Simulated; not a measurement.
# Sr3As3Na3, r2SCAN: a self-consistent calculation at fixed positions

Program: an electronic-structure code (development build), plane waves with its own PAW datasets. The cell matches entry 8104016 of the Crystallography Open Database, at 1.001 times its volume per atom.

## Input

Lengths are in Å, energies in eV and positions fractional. Keys for the starting density, mixing and convergence are left out.

```yaml
crystal:
  lattice:
    - [3.915868, 6.782479, 0.0]
    - [-3.915868, 6.782479, 0.0]
    - [0.0, 0.0, 4.586602]
  atoms:
    - { symbol: Sr, position: [0.58365, 0.41635, 0.5] }
    - { symbol: Sr, position: [0.41635, 0.0, 0.5] }
    - { symbol: Sr, position: [0.0, 0.58365, 0.5] }
    - { symbol: As, position: [0.0, 0.0, 0.5] }
    - { symbol: As, position: [0.33333, 0.33334, 0.0] }
    - { symbol: As, position: [0.66667, 0.66666, 0.0] }
    - { symbol: Na, position: [0.24098, 0.75902, 0.0] }
    - { symbol: Na, position: [0.75902, 0.0, 0.0] }
    - { symbol: Na, position: [0.0, 0.24098, 0.0] }
kpoints:
  mp_grid: { grid: [3, 3, 4], shift: [0.0, 0.0, 0.0] }
magnetization:
  spin_polarized: false
scf:
  occupations: { method: gaussian, width: 0.0145 }
  lower_state_search: "off"
hamiltonian:
  pseudopotentials: { kind: paw }
  xc: r2scan
basis:
  ecutwfc: 500
```

## Result

- Free energy: -29734.5311 eV per cell, -3303.8368 eV per atom (its zero depends on the PAW datasets)
- Energy extrapolated to zero smearing: -29734.5311 eV per cell
- Valence electrons: 102
- k-points at the start of the run: 9
- Spin: not polarised

Electrons near each atom are the smooth valence density's integral over a sphere (radii in Å: Sr 1.40, As 1.40, Na 1.40). The spheres may overlap, only waves up to 11 Å⁻¹ are summed, and the values aren't ionic charges.

| Atom | Electrons |
|---|---|
| Sr 1 | 8.01 |
| Sr 2 | 8.01 |
| Sr 3 | 8.01 |
| As 4 | 14.08 |
| As 5 | 14.09 |
| As 6 | 14.09 |
| Na 7 | 8.35 |
| Na 8 | 8.35 |
| Na 9 | 8.35 |

Long-wave Fourier components of the smooth valence density, as its integral over the cell times exp(-iG·r), in electrons:

| h k l | d, Å | Re | Im |
|---|---|---|---|
| 1 0 0 | 6.782 | 3.21 | 0.00 |
| 0 1 0 | 6.782 | 3.21 | 0.00 |
| 1 1 0 | 6.782 | 3.21 | 0.00 |
| 0 0 1 | 4.587 | 15.5 | 0.00 |
| 1 -1 0 | 3.916 | 21.9 | 2.52 |
| 2 1 0 | 3.916 | 21.9 | -2.52 |
| 1 2 0 | 3.916 | 21.9 | 2.52 |
| 1 0 1 | 3.799 | -11.1 | 0.00 |
| 1 0 -1 | 3.799 | -11.1 | 0.00 |
| 0 1 1 | 3.799 | -11.1 | 0.00 |
| 0 1 -1 | 3.799 | -11.1 | 0.00 |
| 1 1 1 | 3.799 | -11.1 | 0.00 |
| 1 1 -1 | 3.799 | -11.1 | 0.00 |
| 2 0 0 | 3.391 | 3.64 | 0.00 |

This state isn't known to be the ground state.
